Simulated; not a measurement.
# PSb, a composed functional: a self-consistent calculation at fixed positions

Program: an electronic-structure code (development build), plane waves with its own PAW datasets. The cell is a known structure type with other elements put in, at an estimated volume. It was generated, and needn't be a real material.

## Input

Lengths are in Å, energies in eV and positions fractional. Keys for the starting density, mixing and convergence are left out.

```yaml
crystal:
  lattice:
    - [1.950613, 3.378556, 0.0]
    - [-1.950613, 3.378556, 0.0]
    - [0.0, -2.252371, 3.500812]
  atoms:
    - { symbol: P, position: [0.0, 0.0, 0.0] }
    - { symbol: Sb, position: [0.5, 0.5, 0.5] }
kpoints:
  mp_grid: { grid: [6, 6, 5], shift: [0.0, 0.0, 0.0] }
magnetization:
  spin_polarized: false
scf:
  occupations: { method: fermi_dirac }
  lower_state_search: "off"
hamiltonian:
  pseudopotentials: { kind: paw }
  xc: { exchange: { rpbe: 0.1, pbe: 0.9 }, correlation: vwn5 }
basis:
  ecutwfc: 420
```

## Result

- Free energy: -7315.0698 eV per cell, -3657.5349 eV per atom (its zero depends on the PAW datasets)
- Energy extrapolated to zero smearing: -7315.0601 eV per cell
- Valence electrons: 20
- k-points at the start of the run: 55
- Spin: not polarised

Electrons near each atom are the smooth valence density's integral over a sphere (radii in Å: P 1.39, Sb 1.40). The spheres may overlap, only waves up to 11 Å⁻¹ are summed, and the values aren't ionic charges.

| Atom | Electrons |
|---|---|
| P 1 | 4.40 |
| Sb 2 | 12.98 |

Long-wave Fourier components of the smooth valence density, as its integral over the cell times exp(-iG·r), in electrons:

| h k l | d, Å | Re | Im |
|---|---|---|---|
| 0 0 1 | 3.501 | -7.51 | 0.00 |
| 0 1 0 | 3.216 | -7.26 | 0.00 |
| 1 0 0 | 3.216 | -7.26 | 0.00 |
| 1 1 -1 | 3.216 | -7.27 | 0.00 |
| 0 1 -1 | 2.841 | 10.1 | 0.00 |
| 1 0 -1 | 2.841 | 10.1 | 0.00 |
| 1 1 0 | 2.841 | 10.1 | 0.00 |
| 0 1 1 | 2.073 | 6.53 | 0.00 |
| 1 0 1 | 2.073 | 6.53 | 0.00 |
| 1 1 -2 | 2.073 | 6.54 | 0.00 |
| 1 -1 0 | 1.951 | 5.90 | 0.00 |
| 1 2 -1 | 1.951 | 5.90 | 0.00 |
| 2 1 -1 | 1.951 | 5.90 | 0.00 |
| 1 1 1 | 1.784 | -5.04 | 0.00 |

This state isn't known to be the ground state.
